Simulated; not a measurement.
# Pb6Zr2Se8, a composed functional: a self-consistent calculation at fixed positions

Program: an electronic-structure code (development build), plane waves with its own PAW datasets. The cell is a slab in vacuum. It was generated, and needn't be a real material.

## Input

Lengths are in Å, energies in eV and positions fractional. Keys for the starting density, mixing and convergence are left out.

```yaml
crystal:
  lattice:
    - [7.245999, 0.0, 0.0]
    - [0.385015, 8.758541, 0.0]
    - [0.0, 0.0, 23.18329044]
  atoms:
    - { symbol: Pb, position: [0.077157, 0.200059, 0.63089497] }
    - { symbol: Pb, position: [0.616559, 0.940469, 0.62659484] }
    - { symbol: Pb, position: [0.893224, 0.424295, 0.46052653] }
    - { symbol: Pb, position: [0.895804, 0.88564, 0.47488462] }
    - { symbol: Pb, position: [0.333935, 0.199464, 0.46136806] }
    - { symbol: Pb, position: [0.456294, 0.707126, 0.4619081] }
    - { symbol: Zr, position: [0.091297, 0.686049, 0.63335662] }
    - { symbol: Zr, position: [0.580189, 0.436805, 0.61495406] }
    - { symbol: Se, position: [0.050084, 0.146691, 0.36712126] }
    - { symbol: Se, position: [0.764418, 0.657985, 0.55789702] }
    - { symbol: Se, position: [0.299091, 0.450774, 0.55660714] }
    - { symbol: Se, position: [0.556995, 0.955507, 0.36664338] }
    - { symbol: Se, position: [0.595569, 0.388293, 0.38184378] }
    - { symbol: Se, position: [0.248285, 0.88672, 0.55151988] }
    - { symbol: Se, position: [0.779492, 0.239703, 0.56893016] }
    - { symbol: Se, position: [0.088891, 0.723254, 0.38024386] }
kpoints:
  mp_grid: { grid: [3, 2, 1], shift: [0.0, 0.0, 0.0] }
magnetization:
  spin_polarized: false
scf:
  occupations: { method: fermi_dirac }
  lower_state_search: "off"
hamiltonian:
  pseudopotentials: { kind: paw }
  xc: { exchange: r2scan, correlation: pbe }
efield:
  axis: 3
  dipole_correction: true
basis:
  ecutwfc: 500
```

## Result

- Free energy: -123721.0726 eV per cell, -7732.5670 eV per atom (its zero depends on the PAW datasets)
- Energy extrapolated to zero smearing: -123720.7976 eV per cell
- Valence electrons: 236
- k-points at the start of the run: 4
- Spin: not polarised

Electrons near each atom are the smooth valence density's integral over a sphere (radii in Å: Pb 1.40, Zr 1.40, Se 1.40). The spheres may overlap, only waves up to 11 Å⁻¹ are summed, and the values aren't ionic charges.

| Atom | Electrons |
|---|---|
| Pb 1 | 11.88 |
| Pb 2 | 11.81 |
| Pb 3 | 11.81 |
| Pb 4 | 11.80 |
| Pb 5 | 11.77 |
| Pb 6 | 11.78 |
| Zr 7 | 9.61 |
| Zr 8 | 9.99 |
| Se 9 | 14.65 |
| Se 10 | 15.07 |
| Se 11 | 15.12 |
| Se 12 | 14.64 |
| Se 13 | 14.75 |
| Se 14 | 14.96 |
| Se 15 | 15.21 |
| Se 16 | 14.72 |

Long-wave Fourier components of the smooth valence density, as its integral over the cell times exp(-iG·r), in electrons:

| h k l | d, Å | Re | Im |
|---|---|---|---|
| 0 0 1 | 23.183 | -193 | 1.93 |
| 0 0 2 | 11.592 | 91.6 | -5.79 |
| 0 1 0 | 8.758 | -0.07 | 1.20 |
| 0 1 1 | 8.193 | 2.96 | -12.1 |
| 0 1 -1 | 8.193 | 5.28 | 6.23 |
| 0 0 3 | 7.728 | 10.6 | 12.7 |
| 1 0 0 | 7.239 | 3.00 | 4.53 |
| 0 1 2 | 6.988 | -11.2 | 19.6 |
| 0 1 -2 | 6.988 | -13.2 | -5.58 |
| 1 0 1 | 6.910 | -3.53 | -1.61 |
| 1 0 -1 | 6.910 | 0.60 | -5.50 |
| 1 0 2 | 6.140 | 2.34 | -0.78 |
| 1 0 -2 | 6.140 | -5.39 | 2.40 |
| 0 0 4 | 5.796 | -63.8 | -21.0 |

This state isn't known to be the ground state.
